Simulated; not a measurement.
# O, PBE: a self-consistent calculation at fixed positions

Program: an electronic-structure code (development build), plane waves with its own PAW datasets. The system is an isolated atom, molecule or cluster in a periodic box.

## Input

Lengths are in Å, energies in eV and positions fractional. Keys for the starting density, mixing and convergence are left out.

```yaml
crystal:
  lattice:
    - [6.081137, 0.0, 0.0]
    - [0.0, 9.066929, 0.0]
    - [0.0, 0.0, 6.946195]
  atoms:
    - { symbol: O, position: [0.354361, 0.076181, 0.64066] }
kpoints:
  mp_grid: { grid: [1, 1, 1], shift: [0.0, 0.0, 0.0] }
magnetization:
  spin_polarized: false
scf:
  occupations: { method: fermi_dirac }
  lower_state_search: "off"
hamiltonian:
  pseudopotentials: { kind: paw }
  xc: pbe
basis:
  ecutwfc: 420
```

## Result

- Free energy: -560.3345 eV per cell, -560.3345 eV per atom (its zero depends on the PAW datasets)
- Energy extrapolated to zero smearing: -560.1436 eV per cell
- Valence electrons: 6
- k-points at the start of the run: 1
- Spin: not polarised

Electrons near each atom are the smooth valence density's integral over a sphere (radii in Å: O 0.95). The spheres may overlap, only waves up to 11 Å⁻¹ are summed, and the values aren't ionic charges.

| Atom | Electrons |
|---|---|
| O 1 | 5.00 |

Long-wave Fourier components of the smooth valence density, as its integral over the cell times exp(-iG·r), in electrons:

| h k l | d, Å | Re | Im |
|---|---|---|---|
| 0 1 0 | 9.067 | 5.10 | -2.65 |
| 0 0 1 | 6.946 | -3.54 | 4.31 |
| 1 0 0 | 6.081 | -3.33 | -4.33 |
| 0 1 1 | 5.514 | -1.11 | 5.23 |
| 0 1 -1 | 5.514 | -4.92 | -2.11 |
| 1 1 0 | 5.050 | -4.75 | -2.21 |
| 1 -1 0 | 5.050 | -0.92 | -5.16 |
| 1 0 1 | 4.575 | 5.09 | 0.16 |
| 1 0 -1 | 4.575 | -1.15 | 4.96 |
| 0 2 0 | 4.534 | 2.92 | -4.15 |
| 1 1 1 | 4.085 | 4.41 | -2.12 |
| 1 1 -1 | 4.085 | 1.21 | 4.74 |
| 1 -1 1 | 4.085 | 4.27 | 2.39 |
| 1 -1 -1 | 4.085 | -3.18 | 3.72 |

This state isn't known to be the ground state.
